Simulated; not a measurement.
# S4Dy2, r2SCAN: a self-consistent calculation at fixed positions

Program: an electronic-structure code (development build), plane waves with its own PAW datasets. The cell is a known structure type with other elements put in, at an estimated volume. It was generated, and needn't be a real material.

## Input

Lengths are in Å, energies in eV and positions fractional. Keys for the starting density, mixing and convergence are left out.

```yaml
crystal:
  lattice:
    - [0.0, 4.791201, 0.0]
    - [4.699489, -2.3956, 0.0]
    - [-0.37479, -2.3956, -8.001708]
  atoms:
    - { symbol: S, position: [0.287, 0.8, 0.48] }
    - { symbol: S, position: [0.507, 0.7, 0.02] }
    - { symbol: S, position: [0.713, 0.2, 0.52] }
    - { symbol: S, position: [0.493, 0.3, 0.98] }
    - { symbol: Dy, position: [0.8942, 0.75, 0.75] }
    - { symbol: Dy, position: [0.1058, 0.25, 0.25] }
kpoints:
  mp_grid: { grid: [5, 4, 3], shift: [0.5, 0.0, 0.5] }
magnetization:
  spin_polarized: false
scf:
  occupations: { method: fermi_dirac }
  lower_state_search: standard
hamiltonian:
  pseudopotentials: { kind: paw }
  xc: r2scan
basis:
  ecutwfc: 500
```

## Result

- Free energy: -24857.7881 eV per cell, -4142.9647 eV per atom (its zero depends on the PAW datasets)
- Energy extrapolated to zero smearing: -24857.4117 eV per cell
- Valence electrons: 64
- k-points at the start of the run: 31
- Spin: not polarised

Electrons near each atom are the smooth valence density's integral over a sphere (radii in Å: S 1.32, Dy 1.40). The spheres may overlap, only waves up to 11 Å⁻¹ are summed, and the values aren't ionic charges.

| Atom | Electrons |
|---|---|
| S 1 | 5.34 |
| S 2 | 5.34 |
| S 3 | 5.34 |
| S 4 | 5.34 |
| Dy 5 | 17.66 |
| Dy 6 | 17.66 |

Long-wave Fourier components of the smooth valence density, as the integral over the cell of the density times exp(-iG·r), in electrons:

| h k l | d, Å | Re | Im |
|---|---|---|---|
| 1 0 -1 | 4.146 | 13.5 | 0.00 |
| 1 -1 0 | 4.146 | 13.5 | 0.00 |
| 0 1 -1 | 4.134 | 23.6 | 0.00 |
| 1 0 0 | 4.102 | 14.2 | 0.00 |
| 1 -1 -1 | 4.102 | -14.2 | 0.00 |
| 0 0 2 | 4.001 | -15.1 | 0.00 |
| 0 1 1 | 3.969 | -32.4 | 0.00 |
| 1 0 -2 | 3.368 | -30.4 | 0.00 |
| 1 -1 1 | 3.368 | 30.3 | 0.00 |
| 1 0 1 | 3.298 | -21.9 | 0.00 |
| 1 -1 -2 | 3.298 | -21.9 | 0.00 |
| 1 1 -1 | 2.602 | 16.1 | 0.00 |
| 1 -2 0 | 2.602 | -16.2 | 0.00 |
| 1 0 -3 | 2.587 | -15.4 | 0.00 |

This state isn't known to be the ground state. Spin polarisation was switched off, and a magnetic state may lie much lower.
